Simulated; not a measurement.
# CsC6BiGa, r2SCAN: a self-consistent calculation at fixed positions

Program: an electronic-structure code (development build), plane waves with its own PAW datasets. The cell is a crystal's, with a point defect. It was generated, and needn't be a real material.

## Input

Lengths are in Å, energies in eV and positions fractional. Keys for the starting density, mixing and convergence are left out.

```yaml
crystal:
  lattice:
    - [3.943432, 2.272745, 2.692487]
    - [-3.967667, 2.252522, 2.744113]
    - [-0.029631, -4.505653, 2.702013]
  atoms:
    - { symbol: Cs, position: [0.498337, 0.508301, 0.501633] }
    - { symbol: C, position: [0.718834, 0.798293, 0.110405] }
    - { symbol: C, position: [0.10669, 0.724703, 0.791637] }
    - { symbol: C, position: [0.784624, 0.101009, 0.70834] }
    - { symbol: C, position: [0.281305, 0.214976, 0.897343] }
    - { symbol: C, position: [0.904974, 0.286902, 0.2088] }
    - { symbol: C, position: [0.206903, 0.897681, 0.287083] }
    - { symbol: Bi, position: [0.997329, 0.993122, 0.999011] }
    - { symbol: Ga, position: [0.973941, 0.55713, 0.008979] }
kpoints:
  mp_grid: { grid: [4, 4, 4], shift: [0.5, 0.5, 0.0] }
magnetization:
  spin_polarized: false
scf:
  occupations: { method: methfessel_paxton, width: 0.1783 }
  lower_state_search: "off"
hamiltonian:
  pseudopotentials: { kind: paw }
  xc: r2scan
total_charge: 2
basis:
  ecutwfc: 500
```

## Result

- Free energy: -23370.5231 eV per cell, -2596.7248 eV per atom (its zero depends on the PAW datasets)
- Energy extrapolated to zero smearing: -23370.5222 eV per cell
- Valence electrons: 59
- k-points at the start of the run: 32
- Spin: not polarised

Electrons near each atom are the smooth valence density's integral over a sphere (radii in Å: Cs 1.40, C 1.06, Bi 1.40, Ga 1.40). The spheres may overlap, only waves up to 11 Å⁻¹ are summed, and the values aren't ionic charges.

| Atom | Electrons |
|---|---|
| Cs 1 | 6.62 |
| C 2 | 3.50 |
| C 3 | 3.84 |
| C 4 | 3.21 |
| C 5 | 3.23 |
| C 6 | 3.50 |
| C 7 | 3.32 |
| Bi 8 | 14.67 |
| Ga 9 | 13.38 |

Long-wave Fourier components of the smooth valence density, as its integral over the cell times exp(-iG·r), in electrons:

| h k l | d, Å | Re | Im |
|---|---|---|---|
| 0 1 0 | 5.260 | 0.72 | 4.86 |
| 1 0 0 | 5.216 | 22.1 | 1.80 |
| 0 0 1 | 5.191 | 21.8 | -0.66 |
| 1 -1 0 | 3.955 | 4.21 | -4.97 |
| 1 0 -1 | 3.928 | 22.8 | 2.46 |
| 0 1 -1 | 3.911 | 3.22 | 3.25 |
| 0 1 1 | 3.511 | 4.82 | 4.15 |
| 1 1 0 | 3.495 | 4.39 | 2.50 |
| 1 0 1 | 3.473 | 23.9 | 0.94 |
| 1 -1 -1 | 3.165 | -0.35 | -5.36 |
| 1 1 -1 | 3.130 | -1.50 | 1.58 |
| 1 -1 1 | 3.127 | -0.24 | -4.63 |
| 1 1 1 | 2.713 | -12.6 | 3.12 |
| 0 2 0 | 2.630 | 9.34 | -4.62 |

This state isn't known to be the ground state.
